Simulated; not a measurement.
# HSiGaCa, a composed functional: a self-consistent calculation at fixed positions

Program: an electronic-structure code (development build), plane waves with its own PAW datasets. The cell is strained, with displaced atoms. It was generated, and needn't be a real material.

## Input

Lengths are in Å, energies in eV and positions fractional. Keys for the starting density, mixing and convergence are left out.

```yaml
crystal:
  lattice:
    - [4.279665, -0.065371, 0.062349]
    - [-2.196446, 3.524498, 0.009482]
    - [0.072586, 0.054654, 4.758003]
  atoms:
    - { symbol: H, position: [0.668893, 0.340288, 0.927006] }
    - { symbol: Si, position: [0.326748, 0.66547, 0.426722] }
    - { symbol: Ga, position: [0.663612, 0.332537, 0.556289] }
    - { symbol: Ca, position: [0.995354, 0.996418, 0.999771] }
kpoints:
  mp_grid: { grid: [5, 5, 4], shift: [0.5, 0.0, 0.5] }
magnetization:
  spin_polarized: false
scf:
  occupations: { method: fermi_dirac, width: 0.1165 }
  lower_state_search: "off"
hamiltonian:
  pseudopotentials: { kind: paw }
  xc: { exchange: r2scan, correlation: pbesol }
basis:
  ecutwfc: 500
```

## Result

- Free energy: -6279.9627 eV per cell, -1569.9907 eV per atom (its zero depends on the PAW datasets)
- Energy extrapolated to zero smearing: -6279.9624 eV per cell
- Valence electrons: 28
- k-points at the start of the run: 50
- Spin: not polarised

Electrons near each atom are the smooth valence density's integral over a sphere (radii in Å: H 0.66, Si 1.40, Ga 1.40, Ca 1.40). The spheres may overlap, only waves up to 11 Å⁻¹ are summed, and the values aren't ionic charges.

| Atom | Electrons |
|---|---|
| H 1 | 0.69 |
| Si 2 | 3.39 |
| Ga 3 | 12.25 |
| Ca 4 | 8.38 |

Long-wave Fourier components of the smooth valence density, as its integral over the cell times exp(-iG·r), in electrons:

| h k l | d, Å | Re | Im |
|---|---|---|---|
| 0 0 1 | 4.755 | -4.25 | 3.08 |
| 1 -1 0 | 3.700 | 0.17 | -7.89 |
| 1 0 0 | 3.596 | -0.03 | 7.84 |
| 0 1 0 | 3.490 | 0.07 | -7.62 |
| 1 -1 1 | 2.939 | 13.2 | 4.66 |
| 1 0 1 | 2.922 | 6.53 | -7.21 |
| 1 -1 -1 | 2.901 | 6.28 | 7.46 |
| 0 1 1 | 2.846 | 12.8 | 4.63 |
| 1 0 -1 | 2.817 | 12.8 | -4.16 |
| 0 1 -1 | 2.782 | 6.06 | 7.52 |
| 0 0 2 | 2.378 | 11.1 | -4.40 |
| 2 -1 0 | 2.138 | 11.8 | 0.40 |
| 1 -2 0 | 2.072 | 11.4 | 0.05 |
| 1 0 2 | 2.019 | 4.28 | 7.12 |

This state isn't known to be the ground state.
